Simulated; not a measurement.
# Zn2Cu4F8, a composed functional: a self-consistent calculation at fixed positions

Program: an electronic-structure code (development build), plane waves with its own PAW datasets. The cell is a known structure type with other elements put in, at an estimated volume. It was generated, and needn't be a real material.

## Input

Lengths are in Å, energies in eV and positions fractional. Keys for the starting density, mixing and convergence are left out.

```yaml
crystal:
  lattice:
    - [0.0, 4.1637303, 4.1637303]
    - [4.1637303, 0.0, 4.1637303]
    - [4.1637303, 4.1637303, 0.0]
  atoms:
    - { symbol: Zn, position: [0.125, 0.125, 0.125] }
    - { symbol: Zn, position: [0.875, 0.875, 0.875] }
    - { symbol: Cu, position: [0.5, 0.5, 0.5] }
    - { symbol: Cu, position: [0.0, 0.5, 0.5] }
    - { symbol: Cu, position: [0.5, 0.5, 0.0] }
    - { symbol: Cu, position: [0.5, 0.0, 0.5] }
    - { symbol: F, position: [0.2634, 0.2634, 0.2634] }
    - { symbol: F, position: [0.2902, 0.7366, 0.7366] }
    - { symbol: F, position: [0.2634, 0.2634, 0.7098] }
    - { symbol: F, position: [0.7366, 0.2902, 0.7366] }
    - { symbol: F, position: [0.7098, 0.2634, 0.2634] }
    - { symbol: F, position: [0.7366, 0.7366, 0.7366] }
    - { symbol: F, position: [0.2634, 0.7098, 0.2634] }
    - { symbol: F, position: [0.7366, 0.7366, 0.2902] }
kpoints:
  mp_grid: { grid: [4, 4, 4], shift: [0.0, 0.0, 0.0] }
magnetization:
  spin_polarized: false
scf:
  occupations: { method: fermi_dirac, width: 0.1026 }
  lower_state_search: "off"
hamiltonian:
  pseudopotentials: { kind: paw }
  xc: { exchange: { pbe: 0.75, rpbe: 0.25 }, correlation: vwn5 }
basis:
  ecutwfc: 420
```

## Result

- Free energy: -39881.0014 eV per cell, -2848.6430 eV per atom (its zero depends on the PAW datasets)
- Energy extrapolated to zero smearing: -39880.8948 eV per cell
- Valence electrons: 156
- k-points at the start of the run: 8
- Spin: not polarised

Electrons near each atom are the smooth valence density's integral over a sphere (radii in Å: Zn 1.40, Cu 1.40, F 0.96). The spheres may overlap, only waves up to 11 Å⁻¹ are summed, and the values aren't ionic charges.

| Atom | Electrons |
|---|---|
| Zn 1 | 11.36 |
| Zn 2 | 11.36 |
| Cu 3 | 19.29 |
| Cu 4 | 19.29 |
| Cu 5 | 19.29 |
| Cu 6 | 19.29 |
| F 7 | 6.82 |
| F 8 | 6.82 |
| F 9 | 6.82 |
| F 10 | 6.82 |
| F 11 | 6.82 |
| F 12 | 6.82 |
| F 13 | 6.82 |
| F 14 | 6.82 |

Long-wave Fourier components of the smooth valence density, as its integral over the cell times exp(-iG·r), in electrons:

| h k l | d, Å | Re | Im |
|---|---|---|---|
| 0 0 1 | 4.808 | -25.9 | 0.00 |
| 0 1 0 | 4.808 | -25.9 | 0.00 |
| 1 0 0 | 4.808 | -25.9 | 0.00 |
| 1 1 1 | 4.808 | 25.9 | 0.00 |
| 0 1 -1 | 2.944 | 17.8 | 0.00 |
| 1 0 -1 | 2.944 | 17.8 | 0.00 |
| 1 1 2 | 2.944 | -17.8 | 0.00 |
| 1 2 1 | 2.944 | -17.8 | 0.00 |
| 1 -1 0 | 2.944 | 17.8 | 0.00 |
| 2 1 1 | 2.944 | -17.8 | 0.00 |
| 0 1 2 | 2.511 | -36.0 | 0.00 |
| 0 2 1 | 2.511 | -36.0 | 0.00 |
| 1 0 2 | 2.511 | -36.0 | 0.00 |
| 1 1 -1 | 2.511 | 36.0 | 0.00 |

This state isn't known to be the ground state.
